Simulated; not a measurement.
# H2O3In2, r2SCAN: a self-consistent calculation at fixed positions

Program: an electronic-structure code (development build), plane waves with its own PAW datasets. The cell is a crystal's, with a point defect. It was generated, and needn't be a real material.

## Input

Lengths are in Å, energies in eV and positions fractional. Keys for the starting density, mixing and convergence are left out.

```yaml
crystal:
  lattice:
    - [5.482871, 0.199077, 0.021822]
    - [0.172584, 4.685944, -0.158676]
    - [0.013566, -0.113787, 3.240662]
  atoms:
    - { symbol: H, position: [0.520624, 0.209814, 0.986419] }
    - { symbol: H, position: [0.020726, 0.78164, 0.544529] }
    - { symbol: O, position: [0.624925, 0.050742, 0.99331] }
    - { symbol: O, position: [0.143263, 0.983041, 0.488416] }
    - { symbol: O, position: [0.849506, 0.532325, 0.50025] }
    - { symbol: In, position: [0.980555, 0.260356, 0.010416] }
    - { symbol: In, position: [0.488215, 0.731513, 0.487773] }
kpoints:
  mp_grid: { grid: [4, 4, 6], shift: [0.5, 0.5, 0.0] }
magnetization:
  spin_polarized: false
scf:
  occupations: { method: fermi_dirac }
  lower_state_search: "off"
hamiltonian:
  pseudopotentials: { kind: paw }
  xc: r2scan
total_charge: 1
basis:
  ecutwfc: 500
```

## Result

- Free energy: -12969.0965 eV per cell, -1852.7281 eV per atom (its zero depends on the PAW datasets)
- Energy extrapolated to zero smearing: -12969.0814 eV per cell
- Valence electrons: 45
- k-points at the start of the run: 48
- Spin: not polarised

Electrons near each atom are the smooth valence density's integral over a sphere (radii in Å: H 0.66, O 0.95, In 1.40). The spheres may overlap, only waves up to 11 Å⁻¹ are summed, and the values aren't ionic charges.

| Atom | Electrons |
|---|---|
| H 1 | 1.22 |
| H 2 | 0.62 |
| O 3 | 5.87 |
| O 4 | 5.68 |
| O 5 | 5.65 |
| In 6 | 11.36 |
| In 7 | 11.26 |

Long-wave Fourier components of the smooth valence density, as its integral over the cell times exp(-iG·r), in electrons:

| h k l | d, Å | Re | Im |
|---|---|---|---|
| 1 0 0 | 5.472 | 2.71 | 4.66 |
| 0 1 0 | 4.668 | 3.75 | -0.05 |
| 1 1 0 | 3.688 | -0.14 | -18.5 |
| 1 -1 0 | 3.429 | -5.19 | 8.97 |
| 0 0 1 | 3.235 | -4.71 | -1.08 |
| 1 0 1 | 2.799 | 4.58 | 4.26 |
| 1 0 -1 | 2.770 | 5.22 | 4.53 |
| 0 1 -1 | 2.750 | 4.32 | -17.3 |
| 2 0 0 | 2.736 | 12.2 | -1.84 |
| 0 1 1 | 2.576 | 4.29 | -16.3 |
| 1 1 -1 | 2.490 | -1.31 | 9.16 |
| 2 1 0 | 2.440 | -1.66 | -11.5 |
| 1 -1 1 | 2.425 | -4.78 | 8.01 |
| 1 1 1 | 2.377 | -3.82 | 8.03 |

This state isn't known to be the ground state.
